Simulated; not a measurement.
# Ni4NdLi, PBE +U: a self-consistent calculation at fixed positions

Program: an electronic-structure code (development build), plane waves with its own PAW datasets. The cell is a known structure type with other elements put in, at an estimated volume. It was generated, and needn't be a real material.

## Input

Lengths are in Å, energies in eV and positions fractional. Keys for the starting density, mixing and convergence are left out.

```yaml
crystal:
  lattice:
    - [4.00115019, 0.0, 0.0]
    - [-2.00057459, 3.46509882, 0.0]
    - [0.0, 0.0, 6.36913936]
  atoms:
    - { symbol: Ni, position: [0.6667, 0.3333, 0.22249] }
    - { symbol: Ni, position: [0.6666, 0.3333, 0.77751] }
    - { symbol: Ni, position: [0.3333, 0.6667, 0.30839] }
    - { symbol: Ni, position: [0.3334, 0.6667, 0.69161] }
    - { symbol: Nd, position: [0.0, 0.0, 0.0] }
    - { symbol: Li, position: [0.0, 0.0, 0.5] }
kpoints:
  mp_grid: { grid: [5, 5, 3], shift: [0.0, 0.0, 0.0] }
magnetization:
  spin_polarized: true
scf:
  occupations: { method: fermi_dirac }
hamiltonian:
  pseudopotentials: { kind: paw }
  xc: pbe
  hubbard:
    projectors: all-electron-ortho-atomic
    sites:
      - { species: Nd, l: f, u_eff: 3.24 }
      - { species: Ni, l: d, u_eff: 1.08 }
basis:
  ecutwfc: 420
```

## Result

- Free energy: -30891.6555 eV per cell, -5148.6093 eV per atom (its zero depends on the PAW datasets)
- Energy extrapolated to zero smearing: -30891.5742 eV per cell
- Valence electrons: 89
- k-points at the start of the run: 24
- Spin: collinear
- Total spin moment of the cell: about 2.8 μB

Electrons near each atom are the smooth valence density's integral over a sphere (radii in Å: Ni 1.38, Nd 1.40, Li 1.40). The spheres may overlap, only waves up to 11 Å⁻¹ are summed, and the values aren't ionic charges. The spin moments are the program's own, from other spheres that don't overlap.

| Atom | Electrons | Spin moment, μB |
|---|---|---|
| Ni 1 | 17.72 | -0.08 |
| Ni 2 | 17.72 | -0.08 |
| Ni 3 | 17.64 | -0.12 |
| Ni 4 | 17.64 | -0.12 |
| Nd 5 | 11.75 | 2.97 |
| Li 6 | 2.92 | 0.01 |

Long-wave Fourier components of the smooth valence density, as its integral over the cell times exp(-iG·r), in electrons:

| h k l | d, Å | Re | Im |
|---|---|---|---|
| 0 0 1 | 6.369 | 2.63 | 0.00 |
| 0 1 0 | 3.465 | -19.3 | -0.03 |
| 1 0 0 | 3.465 | -19.3 | 0.03 |
| 1 -1 0 | 3.465 | -19.3 | -0.03 |
| 0 0 2 | 3.185 | -38.2 | 0.00 |
| 0 1 1 | 3.044 | 7.29 | -12.6 |
| 0 1 -1 | 3.044 | 7.29 | -12.6 |
| 1 0 1 | 3.044 | 7.29 | 12.6 |
| 1 0 -1 | 3.044 | 7.29 | 12.6 |
| 1 -1 1 | 3.044 | 7.29 | -12.6 |
| 1 -1 -1 | 3.044 | 7.29 | -12.6 |
| 0 1 2 | 2.345 | 25.9 | 3.99 |
| 0 1 -2 | 2.345 | 25.9 | 3.99 |
| 1 0 2 | 2.345 | 26.0 | -3.99 |

This state isn't known to be the ground state. An open f shell has many self-consistent states, and a run often ends in a higher one.
